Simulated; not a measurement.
# Ge2Fe4O8, PBE: a self-consistent calculation at fixed positions

Program: an electronic-structure code (development build), plane waves with its own PAW datasets. The cell is strained, with displaced atoms. It was generated, and needn't be a real material.

## Input

Lengths are in Å, energies in eV and positions fractional. Keys for the starting density, mixing and convergence are left out.

```yaml
crystal:
  lattice:
    - [0.044565, 4.235573, 4.216289]
    - [4.183355, 0.012476, 4.248379]
    - [4.140849, 4.225158, 0.054981]
  atoms:
    - { symbol: Ge, position: [0.117229, 0.12249, 0.135417] }
    - { symbol: Ge, position: [0.916133, 0.87121, 0.846635] }
    - { symbol: Fe, position: [0.50371, 0.481311, 0.505261] }
    - { symbol: Fe, position: [0.004624, 0.52555, 0.485343] }
    - { symbol: Fe, position: [0.461406, 0.497323, 0.010706] }
    - { symbol: Fe, position: [0.487086, 0.034863, 0.492988] }
    - { symbol: O, position: [0.231631, 0.246283, 0.277963] }
    - { symbol: O, position: [0.242944, 0.739603, 0.754077] }
    - { symbol: O, position: [0.241194, 0.245494, 0.763333] }
    - { symbol: O, position: [0.759459, 0.223294, 0.742706] }
    - { symbol: O, position: [0.769336, 0.230116, 0.242982] }
    - { symbol: O, position: [0.741903, 0.767317, 0.73564] }
    - { symbol: O, position: [0.234272, 0.764401, 0.24251] }
    - { symbol: O, position: [0.768474, 0.763596, 0.222818] }
kpoints:
  mp_grid: { grid: [4, 4, 4], shift: [0.0, 0.5, 0.5] }
magnetization:
  spin_polarized: false
scf:
  occupations: { method: fermi_dirac }
  lower_state_search: "off"
hamiltonian:
  pseudopotentials: { kind: paw }
  xc: pbe
basis:
  ecutwfc: 420
```

## Result

- Free energy: -31041.8666 eV per cell, -2217.2762 eV per atom (its zero depends on the PAW datasets)
- Energy extrapolated to zero smearing: -31041.5750 eV per cell
- Valence electrons: 140
- k-points at the start of the run: 32
- Spin: not polarised

Electrons near each atom are the smooth valence density's integral over a sphere (radii in Å: Ge 1.40, Fe 1.40, O 0.95). The spheres may overlap, only waves up to 11 Å⁻¹ are summed, and the values aren't ionic charges.

| Atom | Electrons |
|---|---|
| Ge 1 | 14.93 |
| Ge 2 | 15.29 |
| Fe 3 | 15.57 |
| Fe 4 | 15.83 |
| Fe 5 | 15.65 |
| Fe 6 | 15.84 |
| O 7 | 5.72 |
| O 8 | 5.91 |
| O 9 | 5.72 |
| O 10 | 5.73 |
| O 11 | 5.79 |
| O 12 | 5.63 |
| O 13 | 5.76 |
| O 14 | 5.66 |

Long-wave Fourier components of the smooth valence density, as its integral over the cell times exp(-iG·r), in electrons:

| h k l | d, Å | Re | Im |
|---|---|---|---|
| 1 1 1 | 4.880 | 11.1 | -0.48 |
| 0 1 0 | 4.861 | -8.24 | -2.28 |
| 1 0 0 | 4.811 | -5.48 | -6.34 |
| 0 0 1 | 4.795 | -12.9 | -1.42 |
| 1 0 1 | 4.224 | 0.89 | -3.52 |
| 1 1 0 | 4.204 | 3.27 | 10.1 |
| 0 1 1 | 4.139 | -2.57 | 3.81 |
| 2 1 1 | 2.988 | -17.4 | -2.95 |
| 1 2 1 | 2.981 | -19.2 | -0.95 |
| 0 1 -1 | 2.972 | 18.7 | 1.65 |
| 1 1 2 | 2.957 | -18.9 | -0.32 |
| 1 -1 0 | 2.956 | 18.8 | -3.73 |
| 1 0 -1 | 2.919 | 18.4 | -2.50 |
| 2 2 1 | 2.551 | -37.1 | 9.77 |

This state isn't known to be the ground state.
